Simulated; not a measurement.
# PbBa3O, PBEsol: a self-consistent calculation at fixed positions

Program: an electronic-structure code (development build), plane waves with its own PAW datasets. The cell is strained, with displaced atoms. It was generated, and needn't be a real material.

## Input

Lengths are in Å, energies in eV and positions fractional. Keys for the starting density, mixing and convergence are left out.

```yaml
crystal:
  lattice:
    - [5.511615, -0.022671, -0.115617]
    - [-0.022671, 5.497592, -0.06417]
    - [-0.115617, -0.06417, 5.43401]
  atoms:
    - { symbol: Pb, position: [0.490319, 0.486584, 0.494168] }
    - { symbol: Ba, position: [0.489956, 0.003954, 0.998299] }
    - { symbol: Ba, position: [0.009461, 0.516589, 0.986037] }
    - { symbol: Ba, position: [0.011623, 0.018318, 0.514665] }
    - { symbol: O, position: [0.999377, 0.998496, 0.004288] }
kpoints:
  mp_grid: { grid: [3, 4, 4], shift: [0.0, 0.0, 0.0] }
magnetization:
  spin_polarized: false
scf:
  occupations: { method: fermi_dirac }
  lower_state_search: "off"
hamiltonian:
  pseudopotentials: { kind: paw }
  xc: pbesol
basis:
  ecutwfc: 420
```

## Result

- Free energy: -29908.1727 eV per cell, -5981.6345 eV per atom (its zero depends on the PAW datasets)
- Energy extrapolated to zero smearing: -29908.1583 eV per cell
- Valence electrons: 50
- k-points at the start of the run: 26
- Spin: not polarised

Electrons near each atom are the smooth valence density's integral over a sphere (radii in Å: Pb 1.40, Ba 1.40, O 0.95). The spheres may overlap, only waves up to 11 Å⁻¹ are summed, and the values aren't ionic charges.

| Atom | Electrons |
|---|---|
| Pb 1 | 12.08 |
| Ba 2 | 7.39 |
| Ba 3 | 7.39 |
| Ba 4 | 7.40 |
| O 5 | 5.57 |

Long-wave Fourier components of the smooth valence density, as its integral over the cell times exp(-iG·r), in electrons:

| h k l | d, Å | Re | Im |
|---|---|---|---|
| 1 0 0 | 5.508 | 0.98 | -2.04 |
| 0 1 0 | 5.496 | 1.00 | -1.16 |
| 0 0 1 | 5.429 | 0.97 | 0.73 |
| 1 0 -1 | 3.951 | 9.71 | -0.71 |
| 0 1 -1 | 3.909 | 9.79 | 1.54 |
| 1 -1 0 | 3.908 | 9.74 | -0.72 |
| 1 1 0 | 3.873 | 9.55 | 1.13 |
| 0 1 1 | 3.817 | 9.64 | 2.06 |
| 1 0 1 | 3.787 | 9.61 | 1.36 |
| 1 1 -1 | 3.225 | -14.6 | 0.53 |
| 1 -1 -1 | 3.192 | -14.5 | -0.07 |
| 1 -1 1 | 3.152 | -14.2 | -0.93 |
| 1 1 1 | 3.086 | -13.4 | -0.36 |
| 2 0 0 | 2.754 | 19.6 | 0.45 |

This state isn't known to be the ground state.
